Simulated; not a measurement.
# PdMn, HSE06: a self-consistent calculation at fixed positions

Program: an electronic-structure code (development build), plane waves with its own PAW datasets. The cell is a known structure type with other elements put in, at an estimated volume. It was generated, and needn't be a real material.

## Input

Lengths are in Å, energies in eV and positions fractional. Keys for the starting density, mixing and convergence are left out.

```yaml
crystal:
  lattice:
    - [2.650092, 0.0, 0.0]
    - [0.0, 2.650092, 0.0]
    - [0.0, 0.0, 3.473514]
  atoms:
    - { symbol: Pd, position: [0.0, 0.0, 0.0], spin: 1.0 }
    - { symbol: Mn, position: [0.5, 0.5, 0.5], spin: 4.5 }
kpoints:
  mp_grid: { grid: [7, 7, 5], shift: [0, 0, 0] }
magnetization:
  spin_polarized: true
scf:
  occupations: { method: fermi_dirac, width: 0.0834 }
hamiltonian:
  pseudopotentials: { kind: paw }
  xc: hse06
basis:
  ecutwfc: 420
```

## Result

- Free energy: -10873.6337 eV per cell, -5436.8168 eV per atom (its zero depends on the PAW datasets)
- Energy extrapolated to zero smearing: -10873.6276 eV per cell
- Valence electrons: 33
- k-points at the start of the run: 30
- Spin: collinear
- Total spin moment of the cell: about 4.4 μB

Electrons near each atom are the smooth valence density's integral over a sphere (radii in Å: Pd 1.40, Mn 1.40). The spheres may overlap, only waves up to 11 Å⁻¹ are summed, and the values aren't ionic charges. The spin moments are the program's own, from other spheres that don't overlap.

| Atom | Electrons | Spin moment, μB |
|---|---|---|
| Pd 1 | 17.94 | 0.34 |
| Mn 2 | 14.79 | 4.04 |

Long-wave Fourier components of the smooth valence density, as its integral over the cell times exp(-iG·r), in electrons:

| h k l | d, Å | Re | Im |
|---|---|---|---|
| 0 0 1 | 3.474 | 1.73 | 0.00 |
| 0 1 0 | 2.650 | 0.91 | 0.00 |
| 1 0 0 | 2.650 | 0.91 | 0.00 |
| 0 1 1 | 2.107 | 15.9 | 0.00 |
| 0 1 -1 | 2.107 | 15.9 | 0.00 |
| 1 0 1 | 2.107 | 15.9 | 0.00 |
| 1 0 -1 | 2.107 | 15.9 | 0.00 |
| 1 1 0 | 1.874 | 13.7 | 0.00 |
| 1 -1 0 | 1.874 | 13.7 | 0.00 |
| 0 0 2 | 1.737 | 12.2 | 0.00 |
| 1 1 1 | 1.649 | -0.83 | 0.00 |
| 1 1 -1 | 1.649 | -0.83 | 0.00 |
| 1 -1 1 | 1.649 | -0.83 | 0.00 |
| 1 -1 -1 | 1.649 | -0.83 | 0.00 |

This state isn't known to be the ground state.
